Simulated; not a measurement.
# SCs3, a composed functional: a self-consistent calculation at fixed positions

Program: an electronic-structure code (development build), plane waves with its own PAW datasets. The system is an isolated atom, molecule or cluster in a periodic box.

## Input

Lengths are in Å, energies in eV and positions fractional. Keys for the starting density, mixing and convergence are left out.

```yaml
crystal:
  lattice:
    - [18.145383, 0.0, 0.0]
    - [0.0, 18.145383, 0.0]
    - [0.0, 0.0, 18.145383]
  atoms:
    - { symbol: S, position: [0.5, 0.5, 0.5] }
    - { symbol: Cs, position: [0.433704637, 0.540226317, 0.330106445] }
    - { symbol: Cs, position: [0.307305231, 0.540226317, 0.5] }
    - { symbol: Cs, position: [0.433704637, 0.540226317, 0.669893555] }
kpoints:
  mp_grid: { grid: [1, 1, 1], shift: [0.0, 0.0, 0.0] }
magnetization:
  spin_polarized: true
scf:
  occupations: { method: fermi_dirac }
hamiltonian:
  pseudopotentials: { kind: paw }
  xc:
    exchange: { pbe: { weight: 1.0, kappa: 1.003, mu: 0.2422 } }
    correlation: pbesol
basis:
  ecutwfc: 420
```

## Result

- Free energy: -18033.3971 eV per cell, -4508.3493 eV per atom (its zero depends on the PAW datasets)
- Energy extrapolated to zero smearing: -18033.3234 eV per cell
- Valence electrons: 33
- k-points at the start of the run: 1
- Spin: collinear, with every site's spin moment under 0.01 μB

Electrons near each atom are the smooth valence density's integral over a sphere (radii in Å: S 1.32, Cs 1.40). The spheres may overlap, only waves up to 11 Å⁻¹ are summed, and the values aren't ionic charges.

| Atom | Electrons |
|---|---|
| S 1 | 5.09 |
| Cs 2 | 6.67 |
| Cs 3 | 6.67 |
| Cs 4 | 6.67 |

Long-wave Fourier components of the smooth valence density, as its integral over the cell times exp(-iG·r), in electrons:

| h k l | d, Å | Re | Im |
|---|---|---|---|
| 0 0 1 | 18.145 | -23.3 | 0.00 |
| 0 1 0 | 18.145 | -31.1 | 6.35 |
| 1 0 0 | 18.145 | -24.9 | -14.8 |
| 0 1 1 | 12.831 | 22.0 | -4.02 |
| 0 1 -1 | 12.831 | 22.0 | -4.02 |
| 1 0 1 | 12.831 | 16.6 | 10.8 |
| 1 0 -1 | 12.831 | 16.6 | 10.8 |
| 1 1 0 | 12.831 | 27.2 | 9.43 |
| 1 -1 0 | 12.831 | 19.9 | 18.2 |
| 1 1 1 | 10.476 | -18.4 | -7.72 |
| 1 1 -1 | 10.476 | -18.4 | -7.72 |
| 1 -1 1 | 10.476 | -13.1 | -12.5 |
| 1 -1 -1 | 10.476 | -13.1 | -12.5 |
| 0 0 2 | 9.073 | 5.85 | 0.00 |

This state isn't known to be the ground state.
